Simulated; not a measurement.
# Li6Ce2Ag4, PBE: a self-consistent calculation at fixed positions

Program: an electronic-structure code (development build), plane waves with its own PAW datasets. The cell is a known structure type with other elements put in, at an estimated volume. It was generated, and needn't be a real material.

## Input

Lengths are in Å, energies in eV and positions fractional. Keys for the starting density, mixing and convergence are left out.

```yaml
crystal:
  lattice:
    - [0.0, 7.68995216, 0.0]
    - [-2.21989985, 3.84497608, 7.09532951]
    - [2.21989985, 3.84497608, 7.09532951]
  atoms:
    - { symbol: Li, position: [0.00985, 0.32355, 0.32345] }
    - { symbol: Li, position: [0.50985, 0.82355, 0.82345] }
    - { symbol: Li, position: [0.49015, 0.17645, 0.17655] }
    - { symbol: Li, position: [0.99015, 0.67645, 0.67655] }
    - { symbol: Li, position: [0.25, 0.75, 0.75] }
    - { symbol: Li, position: [0.75, 0.25, 0.25] }
    - { symbol: Ce, position: [0.0, 0.0, 0.0], spin: 1.0 }
    - { symbol: Ce, position: [0.5, 0.5, 0.5], spin: -1.0 }
    - { symbol: Ag, position: [0.20671, 0.12669, 0.12659] }
    - { symbol: Ag, position: [0.70671, 0.62669, 0.62659] }
    - { symbol: Ag, position: [0.29329, 0.37331, 0.37341] }
    - { symbol: Ag, position: [0.79329, 0.87331, 0.87341] }
kpoints:
  mp_grid: { grid: [3, 4, 4], shift: [0.5, 0.5, 0.5] }
magnetization:
  spin_polarized: true
scf:
  occupations: { method: fermi_dirac }
hamiltonian:
  pseudopotentials: { kind: paw }
  xc: pbe
basis:
  ecutwfc: 420
```

## Result

- Free energy: -44742.6293 eV per cell, -3728.5524 eV per atom (its zero depends on the PAW datasets)
- Energy extrapolated to zero smearing: -44742.2999 eV per cell
- Valence electrons: 118
- k-points at the start of the run: 24
- Spin: collinear
- Total spin moment of the cell: about -2.5 μB

Electrons near each atom are the smooth valence density's integral over a sphere (radii in Å: Li 1.40, Ce 1.40, Ag 1.40). The spheres may overlap, only waves up to 11 Å⁻¹ are summed, and the values aren't ionic charges. The spin moments are the program's own, from other spheres that don't overlap.

| Atom | Electrons | Spin moment, μB |
|---|---|---|
| Li 1 | 2.79 | -0.01 |
| Li 2 | 2.79 | -0.01 |
| Li 3 | 2.79 | -0.01 |
| Li 4 | 2.79 | -0.01 |
| Li 5 | 2.62 | -0.01 |
| Li 6 | 2.62 | -0.01 |
| Ce 7 | 9.27 | -0.98 |
| Ce 8 | 9.27 | -0.97 |
| Ag 9 | 18.11 | -0.01 |
| Ag 10 | 18.11 | -0.01 |
| Ag 11 | 18.11 | -0.01 |
| Ag 12 | 18.11 | -0.01 |

Long-wave Fourier components of the smooth valence density, as its integral over the cell times exp(-iG·r), in electrons:

| h k l | d, Å | Re | Im |
|---|---|---|---|
| 0 1 1 | 7.095 | 6.53 | 0.00 |
| 1 0 1 | 3.845 | -16.6 | 0.00 |
| 1 1 0 | 3.845 | -16.6 | 0.00 |
| 2 1 1 | 3.845 | -16.6 | 0.00 |
| 0 2 2 | 3.548 | -42.7 | 0.00 |
| 1 0 -1 | 3.381 | 51.7 | 0.00 |
| 1 1 2 | 3.381 | -31.9 | 0.00 |
| 1 2 1 | 3.381 | -31.9 | 0.00 |
| 1 -1 0 | 3.381 | 51.7 | 0.00 |
| 2 0 0 | 3.381 | -31.9 | 0.00 |
| 2 2 2 | 3.381 | 51.7 | 0.00 |
| 1 2 3 | 2.607 | 29.7 | 0.00 |
| 1 -1 -2 | 2.607 | 37.9 | 0.00 |
| 1 3 2 | 2.607 | 29.7 | 0.00 |

This state isn't known to be the ground state. An open f shell has many self-consistent states, and a run often ends in a higher one.
